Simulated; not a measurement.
# Si4Hf4Pt4, r2SCAN: a self-consistent calculation at fixed positions

Program: an electronic-structure code (development build), plane waves with its own PAW datasets. The cell matches entry 1522277 of the Crystallography Open Database, at 0.998 times its volume per atom.

## Input

Lengths are in Å, energies in eV and positions fractional. Keys for the starting density, mixing and convergence are left out.

```yaml
crystal:
  lattice:
    - [6.54463994, 0.0, 0.0]
    - [0.0, 3.88041486, 0.0]
    - [0.0, 0.0, 7.50100281]
  atoms:
    - { symbol: Si, position: [0.7573, 0.25, 0.6223] }
    - { symbol: Si, position: [0.7427, 0.75, 0.1223] }
    - { symbol: Si, position: [0.2573, 0.25, 0.8777] }
    - { symbol: Si, position: [0.2427, 0.75, 0.3777] }
    - { symbol: Hf, position: [0.0257, 0.25, 0.1779] }
    - { symbol: Hf, position: [0.4743, 0.75, 0.6779] }
    - { symbol: Hf, position: [0.5257, 0.25, 0.3221] }
    - { symbol: Hf, position: [0.9743, 0.75, 0.8221] }
    - { symbol: Pt, position: [0.1448, 0.25, 0.5631] }
    - { symbol: Pt, position: [0.3552, 0.75, 0.0631] }
    - { symbol: Pt, position: [0.6448, 0.25, 0.9369] }
    - { symbol: Pt, position: [0.8552, 0.75, 0.4369] }
kpoints:
  mp_grid: { grid: [3, 5, 3], shift: [0.5, 0.0, 0.0] }
magnetization:
  spin_polarized: false
scf:
  occupations: { method: fermi_dirac }
  lower_state_search: "off"
hamiltonian:
  pseudopotentials: { kind: paw }
  xc: r2scan
basis:
  ecutwfc: 500
```

## Result

- Free energy: -115649.6212 eV per cell, -9637.4684 eV per atom (its zero depends on the PAW datasets)
- Energy extrapolated to zero smearing: -115649.5870 eV per cell
- Valence electrons: 192
- k-points at the start of the run: 12
- Spin: not polarised

Electrons near each atom are the smooth valence density's integral over a sphere (radii in Å: Si 1.40, Hf 1.40, Pt 1.40). The spheres may overlap, only waves up to 11 Å⁻¹ are summed, and the values aren't ionic charges.

| Atom | Electrons |
|---|---|
| Si 1 | 3.96 |
| Si 2 | 3.96 |
| Si 3 | 3.96 |
| Si 4 | 3.96 |
| Hf 5 | 24.03 |
| Hf 6 | 24.03 |
| Hf 7 | 24.03 |
| Hf 8 | 24.03 |
| Pt 9 | 17.33 |
| Pt 10 | 17.33 |
| Pt 11 | 17.33 |
| Pt 12 | 17.33 |

Long-wave Fourier components of the smooth valence density, as its integral over the cell times exp(-iG·r), in electrons:

| h k l | d, Å | Re | Im |
|---|---|---|---|
| 1 0 1 | 4.931 | 4.30 | 0.00 |
| 1 0 -1 | 4.931 | 4.30 | 0.00 |
| 0 0 2 | 3.751 | -12.1 | 0.00 |
| 0 1 1 | 3.446 | -44.8 | 0.00 |
| 0 1 -1 | 3.446 | 44.8 | 0.00 |
| 2 0 0 | 3.272 | 52.6 | 0.00 |
| 1 0 2 | 3.254 | -30.1 | 0.00 |
| 1 0 -2 | 3.254 | 30.1 | 0.00 |
| 1 1 1 | 3.050 | 24.0 | 0.00 |
| 1 1 -1 | 3.050 | 24.0 | 0.00 |
| 1 -1 1 | 3.050 | -24.0 | 0.00 |
| 1 -1 -1 | 3.050 | -24.0 | 0.00 |
| 2 0 1 | 2.999 | -3.73 | 0.00 |
| 2 0 -1 | 2.999 | 3.73 | 0.00 |

This state isn't known to be the ground state.
